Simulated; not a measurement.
# Bi2O4ClEu, PBE: a self-consistent calculation at fixed positions

Program: an electronic-structure code (development build), plane waves with its own PAW datasets. The cell is strained, with displaced atoms. It was generated, and needn't be a real material.

## Input

Lengths are in Å, energies in eV and positions fractional. Keys for the starting density, mixing and convergence are left out.

```yaml
crystal:
  lattice:
    - [3.778915, -0.005971, -0.005714]
    - [-0.005971, 3.7722, -0.031333]
    - [-0.013153, -0.072124, 8.660035]
  atoms:
    - { symbol: Bi, position: [0.515239, 0.485973, 0.711047] }
    - { symbol: Bi, position: [0.500389, 0.51281, 0.278864] }
    - { symbol: O, position: [0.52131, 0.000513, 0.840834] }
    - { symbol: O, position: [0.997543, 0.488482, 0.83104] }
    - { symbol: O, position: [0.517013, 0.003603, 0.160138] }
    - { symbol: O, position: [0.014531, 0.491313, 0.153091] }
    - { symbol: Cl, position: [0.988, 0.959464, 0.497283] }
    - { symbol: Eu, position: [0.985822, 0.014169, 0.988797] }
kpoints:
  mp_grid: { grid: [5, 5, 2], shift: [0.0, 0.5, 0.0] }
magnetization:
  spin_polarized: false
scf:
  occupations: { method: fermi_dirac }
  lower_state_search: "off"
hamiltonian:
  pseudopotentials: { kind: paw }
  xc: pbe
basis:
  ecutwfc: 420
```

## Result

- Free energy: -36906.7163 eV per cell, -4613.3395 eV per atom (its zero depends on the PAW datasets)
- Energy extrapolated to zero smearing: -36906.3718 eV per cell
- Valence electrons: 78
- k-points at the start of the run: 26
- Spin: not polarised

Electrons near each atom are the smooth valence density's integral over a sphere (radii in Å: Bi 1.40, O 0.95, Cl 1.28, Eu 1.40). The spheres may overlap, only waves up to 11 Å⁻¹ are summed, and the values aren't ionic charges.

| Atom | Electrons |
|---|---|
| Bi 1 | 12.88 |
| Bi 2 | 12.90 |
| O 3 | 5.77 |
| O 4 | 5.78 |
| O 5 | 5.75 |
| O 6 | 5.74 |
| Cl 7 | 6.23 |
| Eu 8 | 14.99 |

Long-wave Fourier components of the smooth valence density, as the integral over the cell of the density times exp(-iG·r), in electrons:

| h k l | d, Å | Re | Im |
|---|---|---|---|
| 0 0 1 | 8.659 | 15.7 | 1.06 |
| 0 0 2 | 4.330 | -10.8 | 0.26 |
| 1 0 0 | 3.779 | -2.99 | 3.14 |
| 0 1 0 | 3.772 | -3.14 | -0.71 |
| 0 1 -1 | 3.479 | 9.18 | -2.91 |
| 1 0 -1 | 3.467 | 11.9 | -0.34 |
| 1 0 1 | 3.460 | 9.06 | 2.01 |
| 0 1 1 | 3.437 | 12.2 | -1.80 |
| 0 0 3 | 2.886 | -2.68 | 1.41 |
| 0 1 -2 | 2.868 | 26.4 | -2.31 |
| 1 0 -2 | 2.851 | 26.0 | -1.78 |
| 1 0 2 | 2.843 | 25.2 | 1.91 |
| 0 1 2 | 2.821 | 25.0 | 2.95 |
| 1 -1 0 | 2.674 | 8.41 | 2.03 |

This state isn't known to be the ground state. Spin polarisation was switched off, and a magnetic state may lie much lower.
